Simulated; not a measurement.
# Ni2P2Sm, r2SCAN: a self-consistent calculation at fixed positions

Program: an electronic-structure code (development build), plane waves with its own PAW datasets. The cell is a crystal's, with a point defect. It was generated, and needn't be a real material.

## Input

Lengths are in Å, energies in eV and positions fractional. Keys for the starting density, mixing and convergence are left out.

```yaml
crystal:
  lattice:
    - [0.011057, 4.000296, -0.006947]
    - [3.966618, 0.011057, 0.002302]
    - [1.986076, 2.01401, -4.754179]
  atoms:
    - { symbol: Ni, position: [0.762933, 0.257458, 0.503115] }
    - { symbol: P, position: [0.242562, 0.744181, 0.508539] }
    - { symbol: Sm, position: [0.994527, 0.987092, 0.003424] }
    - { symbol: Ni, position: [0.366773, 0.381133, 0.243289] }
    - { symbol: P, position: [0.630801, 0.635231, 0.740486] }
kpoints:
  mp_grid: { grid: [5, 5, 4], shift: [0.0, 0.0, 0.0] }
magnetization:
  spin_polarized: false
scf:
  occupations: { method: fermi_dirac }
  lower_state_search: standard
hamiltonian:
  pseudopotentials: { kind: paw }
  xc: r2scan
basis:
  ecutwfc: 500
```

## Result

- Free energy: -21465.0343 eV per cell, -4293.0069 eV per atom (its zero depends on the PAW datasets)
- Energy extrapolated to zero smearing: -21464.9290 eV per cell
- Valence electrons: 62
- k-points at the start of the run: 51
- Spin: not polarised

Electrons near each atom are the smooth valence density's integral over a sphere (radii in Å: Ni 1.38, P 1.39, Sm 1.40). The spheres may overlap, only waves up to 11 Å⁻¹ are summed, and the values aren't ionic charges.

| Atom | Electrons |
|---|---|
| Ni 1 | 17.97 |
| P 2 | 4.85 |
| Sm 3 | 13.76 |
| Ni 4 | 17.97 |
| P 5 | 5.03 |

Long-wave Fourier components of the smooth valence density, as the integral over the cell of the density times exp(-iG·r), in electrons:

| h k l | d, Å | Re | Im |
|---|---|---|---|
| 0 0 1 | 4.752 | -6.69 | -12.5 |
| 1 0 1 | 3.692 | -4.34 | -4.51 |
| 1 0 0 | 3.682 | -0.02 | 3.49 |
| 0 1 0 | 3.662 | -3.14 | -19.7 |
| 0 1 1 | 3.659 | -1.16 | 21.7 |
| 1 1 1 | 2.825 | 8.16 | 3.35 |
| 1 -1 0 | 2.809 | 7.96 | 1.29 |
| 1 0 2 | 2.488 | 16.7 | 20.2 |
| 1 0 -1 | 2.479 | 15.7 | -18.8 |
| 0 1 -1 | 2.477 | 16.1 | 3.22 |
| 0 1 2 | 2.474 | 15.0 | -2.54 |
| 1 1 2 | 2.430 | 20.9 | -12.7 |
| 1 1 0 | 2.426 | 19.5 | 10.5 |
| 1 -1 1 | 2.421 | 21.3 | -12.2 |

This state isn't known to be the ground state. Spin polarisation was switched off, and a magnetic state may lie much lower.
